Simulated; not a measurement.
# La2Fe2P2O2, PBE: a self-consistent calculation at fixed positions

Program: an electronic-structure code (development build), plane waves with its own PAW datasets. The cell is a known structure type with other elements put in, at an estimated volume. It was generated, and needn't be a real material.

## Input

Lengths are in Å, energies in eV and positions fractional. Keys for the starting density, mixing and convergence are left out.

```yaml
crystal:
  lattice:
    - [3.98030481, 0.0, 0.0]
    - [0.0, 3.98030481, 0.0]
    - [0.0, 0.0, 8.62171056]
  atoms:
    - { symbol: La, position: [0.25, 0.25, 0.14154] }
    - { symbol: La, position: [0.75, 0.75, 0.85846] }
    - { symbol: Fe, position: [0.75, 0.25, 0.5], spin: 4, spin_axis: [-0.88216, -0.38731, -0.26792] }
    - { symbol: Fe, position: [0.25, 0.75, 0.5], spin: 4, spin_axis: [0.43491, 0.77707, 0.45499] }
    - { symbol: P, position: [0.25, 0.25, 0.6512] }
    - { symbol: P, position: [0.75, 0.75, 0.3488] }
    - { symbol: O, position: [0.75, 0.25, 0.0] }
    - { symbol: O, position: [0.25, 0.75, 0.0] }
kpoints:
  mp_grid: { grid: [5, 5, 2], shift: [0.5, 0.5, 0.5] }
magnetization:
  noncollinear: true
  spin_orbit: false
scf:
  occupations: { method: fermi_dirac }
hamiltonian:
  pseudopotentials: { kind: paw }
  xc: pbe
total_charge: 2
basis:
  ecutwfc: 420
```

## Result

- Free energy: -24139.9640 eV per cell, -3017.4955 eV per atom (its zero depends on the PAW datasets)
- Energy extrapolated to zero smearing: -24139.8947 eV per cell
- Valence electrons: 74
- k-points at the start of the run: 6
- Spin: spinor wavefunctions
- Total spin moment of the cell: about (0.0, 0.0, 0.0) μB

Electrons near each atom are the smooth valence density's integral over a sphere (radii in Å: La 1.40, Fe 1.40, P 1.39, O 0.95). The spheres may overlap, only waves up to 11 Å⁻¹ are summed, and the values aren't ionic charges. The spin moments are the program's own, under a smooth weight round each atom that overlaps its neighbours', so an atom can show some of a neighbour's spin and they needn't add up to the total.

| Atom | Electrons | Spin moment (x, y, z), μB |
|---|---|---|
| La 1 | 8.23 | 0.00, 0.00, 0.00 |
| La 2 | 8.23 | 0.00, 0.00, 0.00 |
| Fe 3 | 15.50 | -1.68, -1.48, -0.92 |
| Fe 4 | 15.50 | 1.68, 1.48, 0.92 |
| P 5 | 4.48 | 0.00, 0.00, 0.00 |
| P 6 | 4.48 | 0.00, 0.00, 0.00 |
| O 7 | 5.67 | 0.00, 0.00, 0.00 |
| O 8 | 5.67 | 0.00, 0.00, 0.00 |

Long-wave Fourier components of the smooth valence density, as its integral over the cell times exp(-iG·r), in electrons:

| h k l | d, Å | Re | Im |
|---|---|---|---|
| 0 0 1 | 8.622 | -11.8 | 0.00 |
| 0 0 2 | 4.311 | 32.9 | 0.00 |
| 0 1 1 | 3.614 | -4.31 | 0.00 |
| 0 1 -1 | 3.614 | 4.31 | 0.00 |
| 1 0 1 | 3.614 | -4.31 | 0.00 |
| 1 0 -1 | 3.614 | 4.31 | 0.00 |
| 0 1 2 | 2.924 | -10.7 | 0.00 |
| 0 1 -2 | 2.924 | 10.7 | 0.00 |
| 1 0 2 | 2.924 | -10.7 | 0.00 |
| 1 0 -2 | 2.924 | 10.7 | 0.00 |
| 0 0 3 | 2.874 | -17.1 | 0.00 |
| 1 1 0 | 2.814 | 20.2 | 0.00 |
| 1 -1 0 | 2.814 | -20.2 | 0.00 |
| 1 1 1 | 2.675 | -15.3 | 0.00 |

This state isn't known to be the ground state.
